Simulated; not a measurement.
# Cu2Se2Ni2O2, r2SCAN with spin-orbit coupling: a self-consistent calculation at fixed positions

Program: an electronic-structure code (development build), plane waves with its own PAW datasets. The cell is a known structure type with other elements put in, at an estimated volume. It was generated, and needn't be a real material.

## Input

Lengths are in Å, energies in eV and positions fractional. Keys for the starting density, mixing and convergence are left out.

```yaml
crystal:
  lattice:
    - [3.965743, 0.0, 0.0]
    - [0.0, 3.965743, 0.0]
    - [0.0, 0.0, 8.970367]
  atoms:
    - { symbol: Cu, position: [0.75, 0.25, 0.5], spin: 1, spin_axis: [-0.66346, -0.542, 0.5158] }
    - { symbol: Cu, position: [0.25, 0.75, 0.5], spin: 1, spin_axis: [-0.66346, -0.542, 0.5158] }
    - { symbol: Se, position: [0.25, 0.25, 0.3442] }
    - { symbol: Se, position: [0.75, 0.75, 0.6558] }
    - { symbol: Ni, position: [0.25, 0.75, 0.0], spin: 2, spin_axis: [-0.66346, -0.542, 0.5158] }
    - { symbol: Ni, position: [0.75, 0.25, 0.0], spin: 2, spin_axis: [-0.66346, -0.542, 0.5158] }
    - { symbol: O, position: [0.25, 0.25, 0.9256] }
    - { symbol: O, position: [0.75, 0.75, 0.0744] }
kpoints:
  mp_grid: { grid: [5, 5, 2], shift: [0.0, 0.0, 0.5] }
magnetization:
  noncollinear: true
  spin_orbit: true
scf:
  occupations: { method: fermi_dirac }
hamiltonian:
  pseudopotentials: { kind: paw_fr }
  xc: r2scan
total_charge: -2
basis:
  ecutwfc: 500
```

## Result

- Free energy: -37014.3255 eV per cell, -4626.7907 eV per atom (its zero depends on the PAW datasets)
- Energy extrapolated to zero smearing: -37014.2600 eV per cell
- Valence electrons: 120
- k-points at the start of the run: 25
- Spin: spinor wavefunctions
- Total spin moment of the cell: about (-2.3, -1.9, 1.8) μB

Electrons near each atom are the smooth valence density's integral over a sphere (radii in Å: Cu 1.40, Se 1.40, Ni 1.38, O 0.95). The spheres may overlap, only waves up to 11 Å⁻¹ are summed, and the values aren't ionic charges. The spin moments are the program's own, under a smooth weight round each atom that overlaps its neighbours', so an atom can show some of a neighbour's spin and they needn't add up to the total.

| Atom | Electrons | Spin moment (x, y, z), μB |
|---|---|---|
| Cu 1 | 18.81 | -0.02, -0.01, 0.01 |
| Cu 2 | 18.81 | -0.02, -0.01, 0.01 |
| Se 3 | 15.32 | -0.01, -0.01, 0.01 |
| Se 4 | 15.32 | -0.01, -0.01, 0.01 |
| Ni 5 | 17.45 | -0.94, -0.77, 0.73 |
| Ni 6 | 17.45 | -0.94, -0.77, 0.73 |
| O 7 | 5.69 | -0.23, -0.18, 0.17 |
| O 8 | 5.69 | -0.23, -0.18, 0.17 |

Long-wave Fourier components of the smooth valence density, as its integral over the cell times exp(-iG·r), in electrons:

| h k l | d, Å | Re | Im |
|---|---|---|---|
| 0 0 1 | 8.970 | -8.67 | 0.00 |
| 0 0 2 | 4.485 | 60.7 | 0.00 |
| 0 1 1 | 3.627 | -15.7 | 0.00 |
| 0 1 -1 | 3.627 | 15.7 | 0.00 |
| 1 0 1 | 3.627 | -15.7 | 0.00 |
| 1 0 -1 | 3.627 | 15.7 | 0.00 |
| 0 0 3 | 2.990 | 20.6 | 0.00 |
| 0 1 2 | 2.971 | 27.3 | 0.00 |
| 0 1 -2 | 2.971 | -27.3 | 0.00 |
| 1 0 2 | 2.971 | 27.3 | 0.00 |
| 1 0 -2 | 2.971 | -27.3 | 0.00 |
| 1 1 0 | 2.804 | 24.9 | 0.00 |
| 1 -1 0 | 2.804 | -24.9 | 0.00 |
| 1 1 1 | 2.676 | 1.76 | 0.00 |

This state isn't known to be the ground state.
